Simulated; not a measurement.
# O8Mg2Na4Si2, PBE: a self-consistent calculation at fixed positions

Program: an electronic-structure code (development build), plane waves with its own PAW datasets. The cell is strained, with displaced atoms. It was generated, and needn't be a real material.

## Input

Lengths are in Å, energies in eV and positions fractional. Keys for the starting density, mixing and convergence are left out.

```yaml
crystal:
  lattice:
    - [6.75022, -0.033107, 0.0104]
    - [-0.025882, 5.426879, -0.030416]
    - [0.010444, -0.029186, 5.152431]
  atoms:
    - { symbol: O, position: [0.716395, 0.600732, 0.448184] }
    - { symbol: O, position: [0.21319, 0.393478, 0.935113] }
    - { symbol: O, position: [0.265871, 0.684608, 0.290691] }
    - { symbol: O, position: [0.758016, 0.270828, 0.809827] }
    - { symbol: Mg, position: [0.027342, 0.190384, 0.967659] }
    - { symbol: Mg, position: [0.509573, 0.809012, 0.477789] }
    - { symbol: O, position: [0.941567, 0.198988, 0.338816] }
    - { symbol: O, position: [0.437288, 0.795851, 0.849055] }
    - { symbol: O, position: [0.566355, 0.152702, 0.410187] }
    - { symbol: O, position: [0.06338, 0.831837, 0.91359] }
    - { symbol: Na, position: [0.491995, 0.204684, 0.981486] }
    - { symbol: Na, position: [0.01198, 0.824832, 0.482789] }
    - { symbol: Na, position: [0.733768, 0.676731, 0.951472] }
    - { symbol: Na, position: [0.246856, 0.310746, 0.495495] }
    - { symbol: Si, position: [0.243659, 0.698064, 0.993251] }
    - { symbol: Si, position: [0.744135, 0.338477, 0.521978] }
kpoints:
  mp_grid: { grid: [3, 4, 4], shift: [0.5, 0.0, 0.0] }
magnetization:
  spin_polarized: false
scf:
  occupations: { method: fermi_dirac }
  lower_state_search: "off"
hamiltonian:
  pseudopotentials: { kind: paw }
  xc: pbe
basis:
  ecutwfc: 420
```

## Result

- Free energy: -15620.0145 eV per cell, -976.2509 eV per atom (its zero depends on the PAW datasets)
- Energy extrapolated to zero smearing: -15620.0145 eV per cell
- Valence electrons: 112
- k-points at the start of the run: 26
- Spin: not polarised

Electrons near each atom are the smooth valence density's integral over a sphere (radii in Å: O 0.95, Mg 1.40, Na 1.40, Si 1.40). The spheres may overlap, only waves up to 11 Å⁻¹ are summed, and the values aren't ionic charges.

| Atom | Electrons |
|---|---|
| O 1 | 6.00 |
| O 2 | 5.94 |
| O 3 | 5.94 |
| O 4 | 5.94 |
| Mg 5 | 10.49 |
| Mg 6 | 10.13 |
| O 7 | 5.76 |
| O 8 | 5.90 |
| O 9 | 5.85 |
| O 10 | 5.98 |
| Na 11 | 8.71 |
| Na 12 | 8.62 |
| Na 13 | 8.46 |
| Na 14 | 8.50 |
| Si 15 | 8.49 |
| Si 16 | 7.81 |

Long-wave Fourier components of the smooth valence density, as the integral over the cell of the density times exp(-iG·r), in electrons:

| h k l | d, Å | Re | Im |
|---|---|---|---|
| 1 0 0 | 6.750 | -0.84 | -2.11 |
| 0 1 0 | 5.426 | 0.95 | -0.93 |
| 0 0 1 | 5.152 | 0.39 | 3.00 |
| 1 -1 0 | 4.249 | 1.93 | 5.15 |
| 1 1 0 | 4.210 | 0.91 | -5.02 |
| 1 0 1 | 4.102 | 2.21 | -3.69 |
| 1 0 -1 | 4.089 | 8.48 | -2.17 |
| 0 1 -1 | 3.757 | -1.91 | -7.56 |
| 0 1 1 | 3.716 | -0.47 | -8.26 |
| 2 0 0 | 3.375 | 7.29 | -8.78 |
| 1 -1 1 | 3.296 | 4.25 | 0.49 |
| 1 1 -1 | 3.270 | -1.74 | 1.12 |
| 1 -1 -1 | 3.261 | -1.38 | -2.87 |
| 1 1 1 | 3.249 | 4.43 | -2.84 |

This state isn't known to be the ground state.
